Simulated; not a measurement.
# Ru, r2SCAN: a self-consistent calculation at fixed positions

Program: an electronic-structure code (development build), plane waves with its own PAW datasets. The system is an isolated atom, molecule or cluster in a periodic box.

## Input

Lengths are in Å, energies in eV and positions fractional. Keys for the starting density, mixing and convergence are left out.

```yaml
crystal:
  lattice:
    - [9.308028, 0.0, 0.0]
    - [0.0, 9.308028, 0.0]
    - [0.0, 0.0, 9.308028]
  atoms:
    - { symbol: Ru, position: [0.5, 0.5, 0.5], spin: 4.0 }
kpoints:
  mp_grid: { grid: [1, 1, 1], shift: [0.0, 0.0, 0.0] }
magnetization:
  spin_polarized: true
scf:
  occupations: { method: fermi_dirac }
hamiltonian:
  pseudopotentials: { kind: paw }
  xc: r2scan
basis:
  ecutwfc: 500
```

## Result

- Free energy: -5884.4185 eV per cell, -5884.4185 eV per atom (its zero depends on the PAW datasets)
- Energy extrapolated to zero smearing: -5884.4182 eV per cell
- Valence electrons: 16
- k-points at the start of the run: 1
- Spin: collinear
- Total spin moment of the cell: about 4.0 μB

Electrons near each atom are the smooth valence density's integral over a sphere (radii in Å: Ru 1.40). The spheres may overlap, only waves up to 11 Å⁻¹ are summed, and the values aren't ionic charges. The spin moments are the program's own, from other spheres that don't overlap.

| Atom | Electrons | Spin moment, μB |
|---|---|---|
| Ru 1 | 14.48 | 4.00 |

Long-wave Fourier components of the smooth valence density, as its integral over the cell times exp(-iG·r), in electrons:

| h k l | d, Å | Re | Im |
|---|---|---|---|
| 0 0 1 | 9.308 | -15.0 | 0.00 |
| 0 1 0 | 9.308 | -15.0 | 0.00 |
| 1 0 0 | 9.308 | -15.0 | 0.00 |
| 0 1 1 | 6.582 | 14.2 | 0.00 |
| 0 1 -1 | 6.582 | 14.2 | 0.00 |
| 1 0 1 | 6.582 | 14.2 | 0.00 |
| 1 0 -1 | 6.582 | 14.2 | 0.00 |
| 1 1 0 | 6.582 | 14.2 | 0.00 |
| 1 -1 0 | 6.582 | 14.2 | 0.00 |
| 1 1 1 | 5.374 | -13.4 | 0.00 |
| 1 1 -1 | 5.374 | -13.4 | 0.00 |
| 1 -1 1 | 5.374 | -13.4 | 0.00 |
| 1 -1 -1 | 5.374 | -13.4 | 0.00 |
| 0 0 2 | 4.654 | 12.7 | 0.00 |

This state isn't known to be the ground state.
